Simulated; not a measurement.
# CY, a composed functional: a self-consistent calculation at fixed positions

Program: an electronic-structure code (development build), plane waves with its own PAW datasets. The cell is a known structure type with other elements put in, at an estimated volume. It was generated, and needn't be a real material.

## Input

Lengths are in Å, energies in eV and positions fractional. Keys for the starting density, mixing and convergence are left out.

```yaml
crystal:
  lattice:
    - [0.0, 2.510982, 2.510982]
    - [2.510982, 0.0, 2.510982]
    - [2.510982, 2.510982, 0.0]
  atoms:
    - { symbol: C, position: [0.0, 0.0, 0.0] }
    - { symbol: "Y", position: [0.5, 0.5, 0.5] }
kpoints:
  mp_grid: { grid: [6, 6, 6], shift: [0.0, 0.0, 0.0] }
magnetization:
  spin_polarized: false
scf:
  occupations: { method: cold, width: 0.2409 }
  lower_state_search: "off"
hamiltonian:
  pseudopotentials: { kind: paw }
  xc: { exchange: { slater: 0.79, b88: 0.21 }, correlation: lyp }
basis:
  ecutwfc: 420
```

## Result

- Free energy: -3975.2829 eV per cell, -1987.6414 eV per atom (its zero depends on the PAW datasets)
- Energy extrapolated to zero smearing: -3975.2995 eV per cell
- Valence electrons: 15
- k-points at the start of the run: 16
- Spin: not polarised

Electrons near each atom are the smooth valence density's integral over a sphere (radii in Å: C 1.06, Y 1.40). The spheres may overlap, only waves up to 11 Å⁻¹ are summed, and the values aren't ionic charges.

| Atom | Electrons |
|---|---|
| C 1 | 3.56 |
| Y 2 | 9.08 |

Long-wave Fourier components of the smooth valence density, as its integral over the cell times exp(-iG·r), in electrons:

| h k l | d, Å | Re | Im |
|---|---|---|---|
| 0 0 1 | 2.899 | -2.79 | 0.00 |
| 0 1 0 | 2.899 | -2.79 | 0.00 |
| 1 0 0 | 2.899 | -2.79 | 0.00 |
| 1 1 1 | 2.899 | -2.79 | 0.00 |
| 0 1 1 | 2.511 | 6.07 | 0.00 |
| 1 0 1 | 2.511 | 6.07 | 0.00 |
| 1 1 0 | 2.511 | 6.07 | 0.00 |
| 0 1 -1 | 1.776 | 2.93 | 0.00 |
| 1 0 -1 | 1.776 | 2.93 | 0.00 |
| 1 1 2 | 1.776 | 2.93 | 0.00 |
| 1 2 1 | 1.776 | 2.93 | 0.00 |
| 1 -1 0 | 1.776 | 2.93 | 0.00 |
| 2 1 1 | 1.776 | 2.93 | 0.00 |
| 0 1 2 | 1.514 | -0.90 | 0.00 |

This state isn't known to be the ground state.
